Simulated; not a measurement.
# Os2Te2, PBE: a self-consistent calculation at fixed positions

Program: an electronic-structure code (development build), plane waves with its own PAW datasets. The cell is a known structure type with other elements put in, at an estimated volume. It was generated, and needn't be a real material.

## Input

Lengths are in Å, energies in eV and positions fractional. Keys for the starting density, mixing and convergence are left out.

```yaml
crystal:
  lattice:
    - [4.476169, 0.0, 0.0]
    - [-2.238084, 3.87648, 0.0]
    - [0.0, 0.0, 7.291028]
  atoms:
    - { symbol: Os, position: [0.3333, 0.6667, 0.0] }
    - { symbol: Os, position: [0.6666, 0.3333, 0.5] }
    - { symbol: Te, position: [0.3333, 0.6667, 0.37] }
    - { symbol: Te, position: [0.6666, 0.3333, 0.87] }
kpoints:
  mp_grid: { grid: [5, 5, 3], shift: [0.0, 0.0, 0.0] }
magnetization:
  spin_polarized: false
scf:
  occupations: { method: methfessel_paxton, width: 0.0207 }
  lower_state_search: "off"
hamiltonian:
  pseudopotentials: { kind: paw }
  xc: pbe
basis:
  ecutwfc: 420
```

## Result

- Free energy: -36724.0949 eV per cell, -9181.0237 eV per atom (its zero depends on the PAW datasets)
- Energy extrapolated to zero smearing: -36724.0948 eV per cell
- Valence electrons: 64
- k-points at the start of the run: 18
- Spin: not polarised

Electrons near each atom are the smooth valence density's integral over a sphere (radii in Å: Os 1.40, Te 1.40). The spheres may overlap, only waves up to 11 Å⁻¹ are summed, and the values aren't ionic charges.

| Atom | Electrons |
|---|---|
| Os 1 | 14.56 |
| Os 2 | 14.56 |
| Te 3 | 14.08 |
| Te 4 | 14.08 |

Long-wave Fourier components of the smooth valence density, as its integral over the cell times exp(-iG·r), in electrons:

| h k l | d, Å | Re | Im |
|---|---|---|---|
| 0 1 0 | 3.877 | -22.4 | 0.00 |
| 1 0 0 | 3.877 | -22.4 | -0.01 |
| 1 -1 0 | 3.877 | -22.4 | -0.01 |
| 0 0 2 | 3.646 | 20.1 | 21.5 |
| 0 1 1 | 3.423 | 13.1 | 5.46 |
| 0 1 -1 | 3.423 | -13.1 | 5.46 |
| 1 0 1 | 3.423 | -13.0 | -5.46 |
| 1 0 -1 | 3.423 | 13.0 | -5.45 |
| 1 -1 1 | 3.423 | 13.0 | 5.46 |
| 1 -1 -1 | 3.423 | -13.0 | 5.45 |
| 0 1 2 | 2.656 | -7.40 | -8.26 |
| 0 1 -2 | 2.656 | -7.40 | 8.26 |
| 1 0 2 | 2.656 | -7.40 | -8.27 |
| 1 0 -2 | 2.656 | -7.40 | 8.27 |

This state isn't known to be the ground state.
